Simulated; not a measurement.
# PbTe, r2SCAN: a self-consistent calculation at fixed positions

Program: an electronic-structure code (development build), plane waves with its own PAW datasets. The cell matches entry 1538618 of the Crystallography Open Database, at 1.045 times its volume per atom.

## Input

Lengths are in Å, energies in eV and positions fractional. Keys for the starting density, mixing and convergence are left out.

```yaml
crystal:
  lattice:
    - [0.0, 3.278779, 3.278779]
    - [3.278779, 0.0, 3.278779]
    - [3.278779, 3.278779, 0.0]
  atoms:
    - { symbol: Pb, position: [0.0, 0.0, 0.0] }
    - { symbol: Te, position: [0.5, 0.5, 0.5] }
kpoints:
  mp_grid: { grid: [5, 5, 5], shift: [0.0, 0.0, 0.0] }
magnetization:
  spin_polarized: false
scf:
  occupations: { method: fermi_dirac }
  lower_state_search: "off"
hamiltonian:
  pseudopotentials: { kind: paw }
  xc: r2scan
basis:
  ecutwfc: 500
```

## Result

- Free energy: -18916.6859 eV per cell, -9458.3430 eV per atom (its zero depends on the PAW datasets)
- Energy extrapolated to zero smearing: -18916.6859 eV per cell
- Valence electrons: 30
- k-points at the start of the run: 10
- Spin: not polarised

Electrons near each atom are the smooth valence density's integral over a sphere (radii in Å: Pb 1.40, Te 1.40). The spheres may overlap, only waves up to 11 Å⁻¹ are summed, and the values aren't ionic charges.

| Atom | Electrons |
|---|---|
| Pb 1 | 11.85 |
| Te 2 | 14.10 |

Long-wave Fourier components of the smooth valence density, as its integral over the cell times exp(-iG·r), in electrons:

| h k l | d, Å | Re | Im |
|---|---|---|---|
| 0 0 1 | 3.786 | -2.13 | 0.00 |
| 0 1 0 | 3.786 | -2.13 | 0.00 |
| 1 0 0 | 3.786 | -2.13 | 0.00 |
| 1 1 1 | 3.786 | -2.13 | 0.00 |
| 0 1 1 | 3.279 | 18.2 | 0.00 |
| 1 0 1 | 3.279 | 18.2 | 0.00 |
| 1 1 0 | 3.279 | 18.2 | 0.00 |
| 0 1 -1 | 2.318 | 12.6 | 0.00 |
| 1 0 -1 | 2.318 | 12.6 | 0.00 |
| 1 1 2 | 2.318 | 12.6 | 0.00 |
| 1 2 1 | 2.318 | 12.6 | 0.00 |
| 1 -1 0 | 2.318 | 12.6 | 0.00 |
| 2 1 1 | 2.318 | 12.6 | 0.00 |
| 0 1 2 | 1.977 | -1.61 | 0.00 |

This state isn't known to be the ground state.
